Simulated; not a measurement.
# Ba3MnO, PBEsol with spin-orbit coupling: a self-consistent calculation at fixed positions

Program: an electronic-structure code (development build), plane waves with its own PAW datasets. The cell is a known structure type with other elements put in, at an estimated volume. It was generated, and needn't be a real material.

## Input

Lengths are in Å, energies in eV and positions fractional. Keys for the starting density, mixing and convergence are left out.

```yaml
crystal:
  lattice:
    - [5.260688, 0.0, 0.0]
    - [0.0, 5.260688, 0.0]
    - [0.0, 0.0, 5.260688]
  atoms:
    - { symbol: Ba, position: [0.5, 0.0, 0.0] }
    - { symbol: Ba, position: [0.0, 0.5, 0.0] }
    - { symbol: Ba, position: [0.0, 0.0, 0.5] }
    - { symbol: Mn, position: [0.5, 0.5, 0.5], spin: 4.5, spin_axis: [0.0, 0.0, 1.0] }
    - { symbol: O, position: [0.0, 0.0, 0.0] }
kpoints:
  mp_grid: { grid: [4, 4, 4], shift: [0.5, 0.5, 0.5] }
magnetization:
  noncollinear: true
  spin_orbit: true
scf:
  occupations: { method: fermi_dirac }
hamiltonian:
  pseudopotentials: { kind: paw_fr }
  xc: pbesol
basis:
  ecutwfc: 420
```

## Result

- Free energy: -22032.4107 eV per cell, -4406.4821 eV per atom (its zero depends on the PAW datasets)
- Energy extrapolated to zero smearing: -22032.3169 eV per cell
- Valence electrons: 51
- k-points at the start of the run: 6
- Spin: spinor wavefunctions
- Total spin moment of the cell: about (0.0, 0.0, 3.3) μB

Electrons near each atom are the smooth valence density's integral over a sphere (radii in Å: Ba 1.40, Mn 1.40, O 0.95). The spheres may overlap, only waves up to 11 Å⁻¹ are summed, and the values aren't ionic charges. The spin moments are the program's own, under a smooth weight round each atom that overlaps its neighbours', so an atom can show some of a neighbour's spin and they needn't add up to the total.

| Atom | Electrons | Spin moment (x, y, z), μB |
|---|---|---|
| Ba 1 | 7.45 | 0.00, 0.00, -0.06 |
| Ba 2 | 7.45 | 0.00, 0.00, -0.06 |
| Ba 3 | 7.45 | 0.00, 0.00, -0.06 |
| Mn 4 | 13.84 | 0.00, 0.00, 3.67 |
| O 5 | 5.63 | 0.00, 0.00, -0.01 |

Long-wave Fourier components of the smooth valence density, as its integral over the cell times exp(-iG·r), in electrons:

| h k l | d, Å | Re | Im |
|---|---|---|---|
| 0 0 1 | 5.261 | -0.82 | 0.00 |
| 0 1 0 | 5.261 | -0.82 | 0.00 |
| 1 0 0 | 5.261 | -0.82 | 0.00 |
| 0 1 1 | 3.720 | 11.9 | 0.00 |
| 0 1 -1 | 3.720 | 11.9 | 0.00 |
| 1 0 1 | 3.720 | 11.9 | 0.00 |
| 1 0 -1 | 3.720 | 11.9 | 0.00 |
| 1 1 0 | 3.720 | 11.9 | 0.00 |
| 1 -1 0 | 3.720 | 11.9 | 0.00 |
| 1 1 1 | 3.037 | -16.2 | 0.00 |
| 1 1 -1 | 3.037 | -16.2 | 0.00 |
| 1 -1 1 | 3.037 | -16.2 | 0.00 |
| 1 -1 -1 | 3.037 | -16.2 | 0.00 |
| 0 0 2 | 2.630 | 21.4 | 0.00 |

This state isn't known to be the ground state.
